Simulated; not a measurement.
# CsClO4, r2SCAN with spin-orbit coupling: a self-consistent calculation at fixed positions

Program: an electronic-structure code (development build), plane waves with its own PAW datasets. The cell is strained, with displaced atoms. It was generated, and needn't be a real material.

## Input

Lengths are in Å, energies in eV and positions fractional. Keys for the starting density, mixing and convergence are left out.

```yaml
crystal:
  lattice:
    - [-0.018958, 3.91033, 3.812606]
    - [3.883226, -0.023849, 3.817497]
    - [3.868782, 3.900777, -0.009405]
  atoms:
    - { symbol: Cs, position: [0.508743, 0.497466, 0.497799] }
    - { symbol: Cl, position: [0.999622, 0.992665, 0.993719] }
    - { symbol: O, position: [0.122556, 0.127029, 0.127021] }
    - { symbol: O, position: [0.613896, 0.123857, 0.132295] }
    - { symbol: O, position: [0.126914, 0.11788, 0.623881] }
    - { symbol: O, position: [0.134459, 0.613889, 0.125455] }
kpoints:
  mp_grid: { grid: [4, 4, 4], shift: [0.0, 0.0, 0.0] }
magnetization:
  noncollinear: true
  spin_orbit: true
scf:
  occupations: { method: fermi_dirac }
hamiltonian:
  pseudopotentials: { kind: paw_fr }
  xc: r2scan
basis:
  ecutwfc: 500
```

## Result

- Free energy: -9020.6130 eV per cell, -1503.4355 eV per atom (its zero depends on the PAW datasets)
- Energy extrapolated to zero smearing: -9020.6129 eV per cell
- Valence electrons: 40
- k-points at the start of the run: 36
- Spin: spinor wavefunctions, with every site's spin moment under 0.01 μB

Electrons near each atom are the smooth valence density's integral over a sphere (radii in Å: Cs 1.40, Cl 1.28, O 0.95). The spheres may overlap, only waves up to 11 Å⁻¹ are summed, and the values aren't ionic charges.

| Atom | Electrons |
|---|---|
| Cs 1 | 6.70 |
| Cl 2 | 7.31 |
| O 3 | 5.49 |
| O 4 | 5.50 |
| O 5 | 5.57 |
| O 6 | 5.52 |

Long-wave Fourier components of the smooth valence density, as its integral over the cell times exp(-iG·r), in electrons:

| h k l | d, Å | Re | Im |
|---|---|---|---|
| 0 1 0 | 4.489 | 6.64 | -7.43 |
| 1 0 0 | 4.482 | 6.29 | -7.59 |
| 0 0 1 | 4.468 | 6.51 | -7.59 |
| 1 1 1 | 4.453 | 6.36 | 8.24 |
| 1 0 1 | 3.917 | 8.41 | -0.04 |
| 0 1 1 | 3.885 | 7.80 | 0.43 |
| 1 1 0 | 3.820 | 8.31 | 0.00 |
| 1 -1 0 | 2.771 | 4.94 | -0.13 |
| 1 1 2 | 2.747 | 4.81 | 0.17 |
| 0 1 -1 | 2.740 | 4.82 | -0.22 |
| 2 1 1 | 2.730 | 4.79 | -0.48 |
| 1 0 -1 | 2.725 | 4.76 | -0.77 |
| 1 2 1 | 2.722 | 4.72 | 0.60 |
| 1 -1 1 | 2.363 | -4.19 | 5.75 |

This state isn't known to be the ground state.
